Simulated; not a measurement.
# NbO6Ba2Ho, r2SCAN: a self-consistent calculation at fixed positions

Program: an electronic-structure code (development build), plane waves with its own PAW datasets. The cell is a known structure type with other elements put in, at an estimated volume. It was generated, and needn't be a real material.

## Input

Lengths are in Å, energies in eV and positions fractional. Keys for the starting density, mixing and convergence are left out.

```yaml
crystal:
  lattice:
    - [0.0, 6.036737, 0.0]
    - [6.036737, 0.0, 0.0]
    - [3.018368, 3.018368, -4.278045]
  atoms:
    - { symbol: Nb, position: [0.5, 0.5, 0.0] }
    - { symbol: O, position: [0.292, 0.242, 0.0] }
    - { symbol: O, position: [0.242, 0.708, 0.0] }
    - { symbol: O, position: [0.708, 0.758, 0.0] }
    - { symbol: O, position: [0.758, 0.292, 0.0] }
    - { symbol: Ba, position: [0.75, 0.25, 0.5] }
    - { symbol: Ba, position: [0.25, 0.75, 0.5] }
    - { symbol: O, position: [0.271, 0.271, 0.458] }
    - { symbol: O, position: [0.729, 0.729, 0.542] }
    - { symbol: Ho, position: [0.0, 0.0, 0.0] }
kpoints:
  mp_grid: { grid: [4, 4, 4], shift: [0.0, 0.0, 0.0] }
magnetization:
  spin_polarized: false
scf:
  occupations: { method: fermi_dirac }
  lower_state_search: standard
hamiltonian:
  pseudopotentials: { kind: paw }
  xc: r2scan
basis:
  ecutwfc: 500
```

## Result

- Free energy: -31249.2401 eV per cell, -3124.9240 eV per atom (its zero depends on the PAW datasets)
- Energy extrapolated to zero smearing: -31249.0550 eV per cell
- Valence electrons: 90
- k-points at the start of the run: 36 (the crystal's symmetry wasn't imposed)
- Spin: not polarised

Electrons near each atom are the smooth valence density's integral over a sphere (radii in Å: Nb 1.40, O 0.95, Ba 1.40, Ho 1.40). The spheres may overlap, only waves up to 11 Å⁻¹ are summed, and the values aren't ionic charges.

| Atom | Electrons |
|---|---|
| Nb 1 | 12.02 |
| O 2 | 5.73 |
| O 3 | 5.73 |
| O 4 | 5.73 |
| O 5 | 5.73 |
| Ba 6 | 7.34 |
| Ba 7 | 7.34 |
| O 8 | 5.74 |
| O 9 | 5.74 |
| Ho 10 | 18.95 |

Long-wave Fourier components of the smooth valence density, as the integral over the cell of the density times exp(-iG·r), in electrons:

| h k l | d, Å | Re | Im |
|---|---|---|---|
| 0 1 0 | 4.933 | 3.77 | 0.00 |
| 1 0 0 | 4.933 | 3.77 | 0.00 |
| 0 1 1 | 4.933 | 3.77 | 0.00 |
| 1 0 1 | 4.933 | 3.77 | 0.00 |
| 0 0 1 | 4.278 | 25.1 | 0.00 |
| 1 -1 0 | 4.269 | 24.4 | 0.00 |
| 1 1 1 | 4.269 | 24.4 | 0.00 |
| 1 1 0 | 3.022 | 18.0 | 0.00 |
| 1 -1 1 | 3.022 | 18.0 | 0.00 |
| 1 -1 -1 | 3.022 | 18.0 | 0.00 |
| 1 1 2 | 3.022 | 18.0 | 0.00 |
| 0 2 1 | 3.018 | 19.2 | 0.00 |
| 2 0 1 | 3.018 | 19.2 | 0.00 |
| 0 1 -1 | 2.579 | 8.00 | 0.00 |

This state isn't known to be the ground state. Spin polarisation was switched off, and a magnetic state may lie much lower.
